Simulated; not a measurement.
# O8Nb2B2, PBE: a self-consistent calculation at fixed positions

Program: an electronic-structure code (development build), plane waves with its own PAW datasets. The cell is a known structure type with other elements put in, at an estimated volume. It was generated, and needn't be a real material.

## Input

Lengths are in Å, energies in eV and positions fractional. Keys for the starting density, mixing and convergence are left out.

```yaml
crystal:
  lattice:
    - [-3.113467, 3.113467, 2.749151]
    - [3.113467, -3.113467, 2.749151]
    - [3.113467, 3.113467, -2.749151]
  atoms:
    - { symbol: O, position: [0.49, 0.32, 0.17] }
    - { symbol: O, position: [0.07, 0.4, 0.33] }
    - { symbol: O, position: [0.15, 0.32, 0.83] }
    - { symbol: O, position: [0.07, 0.74, 0.67] }
    - { symbol: O, position: [0.26, 0.93, 0.33] }
    - { symbol: O, position: [0.68, 0.51, 0.83] }
    - { symbol: O, position: [0.6, 0.93, 0.67] }
    - { symbol: O, position: [0.68, 0.85, 0.17] }
    - { symbol: Nb, position: [0.0, 0.0, 0.0] }
    - { symbol: Nb, position: [0.75, 0.25, 0.5] }
    - { symbol: B, position: [0.5, 0.5, 0.0] }
    - { symbol: B, position: [0.25, 0.75, 0.5] }
kpoints:
  mp_grid: { grid: [5, 5, 4], shift: [0.5, 0.5, 0.5] }
magnetization:
  spin_polarized: false
scf:
  occupations: { method: fermi_dirac, width: 0.0954 }
  lower_state_search: "off"
hamiltonian:
  pseudopotentials: { kind: paw }
  xc: pbe
basis:
  ecutwfc: 420
```

## Result

- Free energy: -13966.2914 eV per cell, -1163.8576 eV per atom (its zero depends on the PAW datasets)
- Energy extrapolated to zero smearing: -13966.2914 eV per cell
- Valence electrons: 80
- k-points at the start of the run: 30
- Spin: not polarised

Electrons near each atom are the smooth valence density's integral over a sphere (radii in Å: O 0.95, Nb 1.40, B 1.15). The spheres may overlap, only waves up to 11 Å⁻¹ are summed, and the values aren't ionic charges.

| Atom | Electrons |
|---|---|
| O 1 | 5.92 |
| O 2 | 5.92 |
| O 3 | 5.92 |
| O 4 | 5.92 |
| O 5 | 5.92 |
| O 6 | 5.92 |
| O 7 | 5.92 |
| O 8 | 5.92 |
| Nb 9 | 11.82 |
| Nb 10 | 11.82 |
| B 11 | 5.34 |
| B 12 | 5.34 |

Long-wave Fourier components of the smooth valence density, as its integral over the cell times exp(-iG·r), in electrons:

| h k l | d, Å | Re | Im |
|---|---|---|---|
| 1 0 0 | 4.122 | 5.23 | 5.23 |
| 0 1 0 | 4.122 | 5.23 | -5.23 |
| 0 1 -1 | 4.122 | 5.23 | 5.23 |
| 1 0 -1 | 4.122 | 5.23 | -5.23 |
| 1 -1 1 | 3.114 | 24.6 | 0.00 |
| 1 -1 -1 | 3.114 | 24.6 | 0.00 |
| 0 1 1 | 2.484 | -2.55 | -2.55 |
| 0 1 -2 | 2.484 | -2.55 | 2.55 |
| 1 0 1 | 2.484 | -2.55 | 2.55 |
| 1 -2 1 | 2.484 | -2.55 | -2.55 |
| 2 -1 0 | 2.484 | -2.55 | 2.55 |
| 1 0 -2 | 2.484 | -2.55 | -2.55 |
| 1 -2 0 | 2.484 | -2.55 | 2.55 |
| 2 -1 -1 | 2.484 | -2.55 | -2.55 |

This state isn't known to be the ground state.
